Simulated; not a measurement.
# Lu2P2O8, PBE with spin-orbit coupling: a self-consistent calculation at fixed positions

Program: an electronic-structure code (development build), plane waves with its own PAW datasets. The cell is a known structure type with other elements put in, at an estimated volume. It was generated, and needn't be a real material.

## Input

Lengths are in Å, energies in eV and positions fractional. Keys for the starting density, mixing and convergence are left out.

```yaml
crystal:
  lattice:
    - [-3.402292, 3.402292, 3.048794]
    - [3.402292, -3.402292, 3.048794]
    - [3.402292, 3.402292, -3.048794]
  atoms:
    - { symbol: Lu, position: [0.875, 0.125, 0.75] }
    - { symbol: Lu, position: [0.125, 0.875, 0.25] }
    - { symbol: P, position: [0.625, 0.375, 0.25] }
    - { symbol: P, position: [0.375, 0.625, 0.75] }
    - { symbol: O, position: [0.6322, 0.1989, 0.4333] }
    - { symbol: O, position: [0.1989, 0.2656, 0.5667] }
    - { symbol: O, position: [0.2656, 0.1989, 0.0667] }
    - { symbol: O, position: [0.1989, 0.6322, 0.9333] }
    - { symbol: O, position: [0.3678, 0.8011, 0.5667] }
    - { symbol: O, position: [0.8011, 0.3678, 0.0667] }
    - { symbol: O, position: [0.7344, 0.8011, 0.9333] }
    - { symbol: O, position: [0.8011, 0.7344, 0.4333] }
kpoints:
  mp_grid: { grid: [4, 4, 4], shift: [0.5, 0.5, 0.5] }
magnetization:
  noncollinear: true
  spin_orbit: true
scf:
  occupations: { method: fermi_dirac }
hamiltonian:
  pseudopotentials: { kind: paw_fr }
  xc: pbe
basis:
  ecutwfc: 420
```

## Result

- Free energy: -35564.2250 eV per cell, -2963.6854 eV per atom (its zero depends on the PAW datasets)
- Energy extrapolated to zero smearing: -35564.2250 eV per cell
- Valence electrons: 108
- k-points at the start of the run: 11
- Spin: spinor wavefunctions, with every site's spin moment under 0.01 μB

Electrons near each atom are the smooth valence density's integral over a sphere (radii in Å: Lu 1.40, P 1.39, O 0.95). The spheres may overlap, only waves up to 11 Å⁻¹ are summed, and the values aren't ionic charges.

| Atom | Electrons |
|---|---|
| Lu 1 | 23.11 |
| Lu 2 | 23.11 |
| P 3 | 7.76 |
| P 4 | 7.76 |
| O 5 | 5.83 |
| O 6 | 5.83 |
| O 7 | 5.83 |
| O 8 | 5.83 |
| O 9 | 5.83 |
| O 10 | 5.83 |
| O 11 | 5.83 |
| O 12 | 5.83 |

Long-wave Fourier components of the smooth valence density, as its integral over the cell times exp(-iG·r), in electrons:

| h k l | d, Å | Re | Im |
|---|---|---|---|
| 0 1 0 | 4.541 | 23.6 | 0.00 |
| 0 1 -1 | 4.541 | -23.6 | 0.00 |
| 1 0 0 | 4.541 | 23.6 | 0.00 |
| 1 0 -1 | 4.541 | 23.6 | 0.00 |
| 1 -1 -1 | 3.402 | 46.8 | 0.00 |
| 1 -1 1 | 3.402 | -46.8 | 0.00 |
| 0 1 1 | 2.723 | 11.3 | 0.00 |
| 1 -2 0 | 2.723 | -11.3 | 0.00 |
| 1 -2 1 | 2.723 | -11.3 | 0.00 |
| 2 -1 -1 | 2.723 | 11.3 | 0.00 |
| 0 1 -2 | 2.723 | -11.3 | 0.00 |
| 1 0 1 | 2.723 | -11.3 | 0.00 |
| 1 0 -2 | 2.723 | -11.3 | 0.00 |
| 2 -1 0 | 2.723 | -11.3 | 0.00 |

This state isn't known to be the ground state.
